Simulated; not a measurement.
# Cs2Cl4Ag2, PBE: a self-consistent calculation at fixed positions

Program: an electronic-structure code (development build), plane waves with its own PAW datasets. The cell is strained, with displaced atoms. It was generated, and needn't be a real material.

## Input

Lengths are in Å, energies in eV and positions fractional. Keys for the starting density, mixing and convergence are left out.

```yaml
crystal:
  lattice:
    - [4.737912, 0.01674, 0.035269]
    - [2.332215, -9.4573, -0.032022]
    - [-0.045844, -0.029407, -5.577034]
  atoms:
    - { symbol: Cs, position: [0.585382, 0.847416, 0.838182] }
    - { symbol: Cs, position: [0.385239, 0.169424, 0.302335] }
    - { symbol: Cl, position: [0.263113, 0.527628, 0.72934] }
    - { symbol: Cl, position: [0.756838, 0.431354, 0.268974] }
    - { symbol: Ag, position: [0.756036, 0.381318, 0.784194] }
    - { symbol: Ag, position: [0.228836, 0.563599, 0.177887] }
    - { symbol: Cl, position: [0.919243, 0.142705, 0.767455] }
    - { symbol: Cl, position: [0.046681, 0.854346, 0.269448] }
kpoints:
  mp_grid: { grid: [4, 2, 3], shift: [0.5, 0.5, 0.0] }
magnetization:
  spin_polarized: false
scf:
  occupations: { method: fermi_dirac }
  lower_state_search: "off"
hamiltonian:
  pseudopotentials: { kind: paw }
  xc: pbe
basis:
  ecutwfc: 420
```

## Result

- Free energy: -30849.7920 eV per cell, -3856.2240 eV per atom (its zero depends on the PAW datasets)
- Energy extrapolated to zero smearing: -30849.7920 eV per cell
- Valence electrons: 84
- k-points at the start of the run: 12
- Spin: not polarised

Electrons near each atom are the smooth valence density's integral over a sphere (radii in Å: Cs 1.40, Cl 1.28, Ag 1.40). The spheres may overlap, only waves up to 11 Å⁻¹ are summed, and the values aren't ionic charges.

| Atom | Electrons |
|---|---|
| Cs 1 | 6.69 |
| Cs 2 | 6.69 |
| Cl 3 | 6.23 |
| Cl 4 | 6.21 |
| Ag 5 | 18.09 |
| Ag 6 | 17.89 |
| Cl 7 | 6.30 |
| Cl 8 | 6.19 |

Long-wave Fourier components of the smooth valence density, as its integral over the cell times exp(-iG·r), in electrons:

| h k l | d, Å | Re | Im |
|---|---|---|---|
| 0 1 0 | 9.465 | -26.0 | -7.20 |
| 0 0 1 | 5.576 | 10.6 | 0.64 |
| 0 1 1 | 4.827 | 6.18 | 5.13 |
| 0 1 -1 | 4.783 | -19.9 | 1.94 |
| 0 2 0 | 4.732 | 13.5 | 7.23 |
| 1 0 0 | 4.604 | 3.68 | 0.40 |
| 1 1 0 | 4.588 | 17.1 | 4.14 |
| 1 -1 0 | 3.802 | -17.1 | 3.03 |
| 1 2 0 | 3.775 | -28.7 | -10.5 |
| 0 2 1 | 3.627 | -12.4 | -4.96 |
| 0 2 -1 | 3.590 | 19.8 | 6.03 |
| 1 0 -1 | 3.581 | 25.4 | 1.41 |
| 1 1 -1 | 3.565 | -18.8 | -4.18 |
| 1 1 1 | 3.521 | 23.7 | 7.80 |

This state isn't known to be the ground state.
